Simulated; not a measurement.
# Eu, a composed functional: a self-consistent calculation at fixed positions

Program: an electronic-structure code (development build), plane waves with its own PAW datasets. The system is an isolated atom, molecule or cluster in a periodic box.

## Input

Lengths are in Å, energies in eV and positions fractional. Keys for the starting density, mixing and convergence are left out.

```yaml
crystal:
  lattice:
    - [8.591344, 0.0, 0.0]
    - [0.0, 8.415004, 0.0]
    - [0.0, 0.0, 8.436378]
  atoms:
    - { symbol: Eu, position: [0.5, 0.5, 0.5], spin: 7.0 }
kpoints:
  mp_grid: { grid: [1, 1, 1], shift: [0, 0, 0] }
magnetization:
  spin_polarized: true
scf:
  occupations: { method: gaussian, width: 0.0851 }
hamiltonian:
  pseudopotentials: { kind: paw }
  xc: { exchange: pbesol, correlation: pbesol, exx: { coeff: 0.197 } }
basis:
  ecutwfc: 420
```

## Result

- Free energy: -8685.7171 eV per cell, -8685.7171 eV per atom (its zero depends on the PAW datasets)
- Valence electrons: 17
- k-points at the start of the run: 1
- Spin: collinear
- Total spin moment of the cell: about 7.0 μB

Electrons near each atom are the smooth valence density's integral over a sphere (radii in Å: Eu 1.40). The spheres may overlap, only waves up to 11 Å⁻¹ are summed, and the values aren't ionic charges. The spin moments are the program's own, from other spheres that don't overlap.

| Atom | Electrons | Spin moment, μB |
|---|---|---|
| Eu 1 | 14.67 | 7.02 |

Long-wave Fourier components of the smooth valence density, as its integral over the cell times exp(-iG·r), in electrons:

| h k l | d, Å | Re | Im |
|---|---|---|---|
| 1 0 0 | 8.591 | -15.3 | 0.00 |
| 0 0 1 | 8.436 | -15.3 | 0.00 |
| 0 1 0 | 8.415 | -15.3 | 0.00 |
| 1 0 1 | 6.019 | 14.1 | 0.00 |
| 1 0 -1 | 6.019 | 14.1 | 0.00 |
| 1 1 0 | 6.012 | 14.1 | 0.00 |
| 1 -1 0 | 6.012 | 14.1 | 0.00 |
| 0 1 1 | 5.958 | 14.0 | 0.00 |
| 0 1 -1 | 5.958 | 14.0 | 0.00 |
| 1 1 1 | 4.896 | -13.1 | 0.00 |
| 1 1 -1 | 4.896 | -13.1 | 0.00 |
| 1 -1 1 | 4.896 | -13.1 | 0.00 |
| 1 -1 -1 | 4.896 | -13.1 | 0.00 |
| 2 0 0 | 4.296 | 12.4 | 0.00 |

This state isn't known to be the ground state.
